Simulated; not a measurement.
# Pd2Cd2Lu, PBE: a self-consistent calculation at fixed positions

Program: an electronic-structure code (development build), plane waves with its own PAW datasets. The cell is a known structure type with other elements put in, then strained and with its atoms displaced. It was generated, and needn't be a real material.

## Input

Lengths are in Å, energies in eV and positions fractional. Keys for the starting density, mixing and convergence are left out.

```yaml
crystal:
  lattice:
    - [-0.046048, 4.303158, -0.115443]
    - [4.494707, -0.046048, -0.090876]
    - [2.333785, 2.2676, -5.536678]
  atoms:
    - { symbol: Pd, position: [0.754054, 0.239125, 0.531552] }
    - { symbol: Pd, position: [0.298679, 0.772133, 0.482475] }
    - { symbol: Cd, position: [0.368231, 0.429195, 0.246171] }
    - { symbol: Cd, position: [0.579686, 0.610787, 0.787875] }
    - { symbol: Lu, position: [0.006286, 0.965302, 0.026203] }
kpoints:
  mp_grid: { grid: [5, 5, 4], shift: [0.0, 0.5, 0.0] }
magnetization:
  spin_polarized: false
scf:
  occupations: { method: fermi_dirac }
  lower_state_search: "off"
hamiltonian:
  pseudopotentials: { kind: paw }
  xc: pbe
basis:
  ecutwfc: 420
```

## Result

- Free energy: -45187.7894 eV per cell, -9037.5579 eV per atom (its zero depends on the PAW datasets)
- Energy extrapolated to zero smearing: -45187.7426 eV per cell
- Valence electrons: 101
- k-points at the start of the run: 51
- Spin: not polarised

Electrons near each atom are the smooth valence density's integral over a sphere (radii in Å: Pd 1.40, Cd 1.40, Lu 1.40). The spheres may overlap, only waves up to 11 Å⁻¹ are summed, and the values aren't ionic charges.

| Atom | Electrons |
|---|---|
| Pd 1 | 17.30 |
| Pd 2 | 17.31 |
| Cd 3 | 19.13 |
| Cd 4 | 19.04 |
| Lu 5 | 22.63 |

Long-wave Fourier components of the smooth valence density, as its integral over the cell times exp(-iG·r), in electrons:

| h k l | d, Å | Re | Im |
|---|---|---|---|
| 0 0 1 | 5.424 | -5.01 | -2.69 |
| 0 1 1 | 4.211 | 1.25 | 5.76 |
| 0 1 0 | 4.090 | -4.30 | 7.56 |
| 1 0 1 | 4.070 | -3.69 | -5.23 |
| 1 0 0 | 3.925 | -8.68 | -4.15 |
| 1 -1 0 | 3.141 | 19.4 | 6.58 |
| 1 1 1 | 3.071 | 21.0 | 4.15 |
| 0 1 2 | 2.875 | 28.5 | -7.12 |
| 1 0 2 | 2.842 | 34.5 | -7.70 |
| 0 1 -1 | 2.762 | 20.2 | 5.85 |
| 1 1 2 | 2.751 | 34.9 | -8.26 |
| 1 -1 1 | 2.730 | 41.2 | -9.30 |
| 0 0 2 | 2.712 | 11.9 | -1.87 |
| 1 -1 -1 | 2.706 | 37.7 | -2.95 |

This state isn't known to be the ground state.
